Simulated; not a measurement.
# NiRh2S4, PBE: a self-consistent calculation at fixed positions

Program: an electronic-structure code (development build), plane waves with its own PAW datasets. The cell is a known structure type with other elements put in, then strained and with its atoms displaced. It was generated, and needn't be a real material.

## Input

Lengths are in Å, energies in eV and positions fractional. Keys for the starting density, mixing and convergence are left out.

```yaml
crystal:
  lattice:
    - [-0.001675, 3.490267, -0.000413]
    - [6.001287, -0.002883, 0.002457]
    - [-2.801153, 1.747091, -5.179862]
  atoms:
    - { symbol: Ni, position: [0.073336, 0.975185, 0.976628] }
    - { symbol: Rh, position: [0.230891, 0.684526, 0.510395] }
    - { symbol: Rh, position: [0.783127, 0.272252, 0.477155] }
    - { symbol: S, position: [0.389616, 0.989282, 0.275227] }
    - { symbol: S, position: [0.659114, 0.021443, 0.721439] }
    - { symbol: S, position: [0.882642, 0.443059, 0.242178] }
    - { symbol: S, position: [0.04445, 0.552755, 0.790215] }
kpoints:
  mp_grid: { grid: [5, 4, 4], shift: [0.5, 0.0, 0.5] }
magnetization:
  spin_polarized: false
scf:
  occupations: { method: cold, width: 0.0421 }
  lower_state_search: "off"
hamiltonian:
  pseudopotentials: { kind: paw }
  xc: pbe
basis:
  ecutwfc: 420
```

## Result

- Free energy: -22254.5970 eV per cell, -3179.2281 eV per atom (its zero depends on the PAW datasets)
- Energy extrapolated to zero smearing: -22254.5975 eV per cell
- Valence electrons: 76
- k-points at the start of the run: 40
- Spin: not polarised

Electrons near each atom are the smooth valence density's integral over a sphere (radii in Å: Ni 1.38, Rh 1.40, S 1.32). The spheres may overlap, only waves up to 11 Å⁻¹ are summed, and the values aren't ionic charges.

| Atom | Electrons |
|---|---|
| Ni 1 | 17.91 |
| Rh 2 | 16.68 |
| Rh 3 | 16.82 |
| S 4 | 5.45 |
| S 5 | 5.38 |
| S 6 | 5.74 |
| S 7 | 5.60 |

Long-wave Fourier components of the smooth valence density, as its integral over the cell times exp(-iG·r), in electrons:

| h k l | d, Å | Re | Im |
|---|---|---|---|
| 0 1 0 | 5.278 | 8.74 | 1.06 |
| 0 0 1 | 5.178 | -12.6 | 1.13 |
| 0 1 -1 | 5.106 | 26.0 | 1.46 |
| 1 0 1 | 3.308 | 12.0 | -3.40 |
| 1 0 0 | 3.307 | 17.6 | -4.72 |
| 0 1 1 | 3.043 | 13.8 | 4.93 |
| 1 -1 1 | 3.018 | 28.5 | -8.97 |
| 1 1 0 | 3.015 | 26.0 | -2.56 |
| 0 2 -1 | 2.998 | 25.4 | 5.92 |
| 0 1 -2 | 2.944 | 3.84 | -1.09 |
| 0 2 0 | 2.639 | 3.53 | -0.62 |
| 1 -1 0 | 2.629 | -14.8 | -4.44 |
| 1 1 1 | 2.628 | -11.2 | -4.33 |
| 0 0 2 | 2.589 | 23.0 | 5.83 |

This state isn't known to be the ground state.
